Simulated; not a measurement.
# O4IMgBi2, r2SCAN: a self-consistent calculation at fixed positions

Program: an electronic-structure code (development build), plane waves with its own PAW datasets. The cell is a known structure type with other elements put in, at an estimated volume. It was generated, and needn't be a real material.

## Input

Lengths are in Å, energies in eV and positions fractional. Keys for the starting density, mixing and convergence are left out.

```yaml
crystal:
  lattice:
    - [3.852202, 0.0, 0.0]
    - [0.0, 3.852202, 0.0]
    - [0.0, 0.0, 9.335936]
  atoms:
    - { symbol: O, position: [0.5, 0.0, 0.85] }
    - { symbol: O, position: [0.0, 0.5, 0.85] }
    - { symbol: O, position: [0.5, 0.0, 0.15] }
    - { symbol: O, position: [0.0, 0.5, 0.15] }
    - { symbol: I, position: [0.0, 0.0, 0.5] }
    - { symbol: Mg, position: [0.0, 0.0, 0.0] }
    - { symbol: Bi, position: [0.5, 0.5, 0.7365] }
    - { symbol: Bi, position: [0.5, 0.5, 0.2635] }
kpoints:
  mp_grid: { grid: [5, 5, 2], shift: [0.5, 0.5, 0.0] }
magnetization:
  spin_polarized: false
scf:
  occupations: { method: fermi_dirac, width: 0.0146 }
  lower_state_search: "off"
hamiltonian:
  pseudopotentials: { kind: paw }
  xc: r2scan
basis:
  ecutwfc: 500
```

## Result

- Free energy: -36551.3462 eV per cell, -4568.9183 eV per atom (its zero depends on the PAW datasets)
- Energy extrapolated to zero smearing: -36551.3450 eV per cell
- Valence electrons: 81
- k-points at the start of the run: 12
- Spin: not polarised

Electrons near each atom are the smooth valence density's integral over a sphere (radii in Å: O 0.95, I 1.40, Mg 1.40, Bi 1.40). The spheres may overlap, only waves up to 11 Å⁻¹ are summed, and the values aren't ionic charges.

| Atom | Electrons |
|---|---|
| O 1 | 5.66 |
| O 2 | 5.66 |
| O 3 | 5.66 |
| O 4 | 5.66 |
| I 5 | 15.14 |
| Mg 6 | 8.77 |
| Bi 7 | 12.77 |
| Bi 8 | 12.77 |

Long-wave Fourier components of the smooth valence density, as its integral over the cell times exp(-iG·r), in electrons:

| h k l | d, Å | Re | Im |
|---|---|---|---|
| 0 0 1 | 9.336 | 4.97 | 0.00 |
| 0 0 2 | 4.668 | -6.63 | 0.00 |
| 0 1 0 | 3.852 | 0.59 | 0.00 |
| 1 0 0 | 3.852 | 0.59 | 0.00 |
| 0 1 1 | 3.561 | -2.30 | 0.00 |
| 0 1 -1 | 3.561 | -2.30 | 0.00 |
| 1 0 1 | 3.561 | -2.30 | 0.00 |
| 1 0 -1 | 3.561 | -2.30 | 0.00 |
| 0 0 3 | 3.112 | -16.6 | 0.00 |
| 0 1 2 | 2.971 | 32.3 | 0.00 |
| 0 1 -2 | 2.971 | 32.3 | 0.00 |
| 1 0 2 | 2.971 | 32.3 | 0.00 |
| 1 0 -2 | 2.971 | 32.3 | 0.00 |
| 1 1 0 | 2.724 | 13.2 | 0.00 |

This state isn't known to be the ground state.
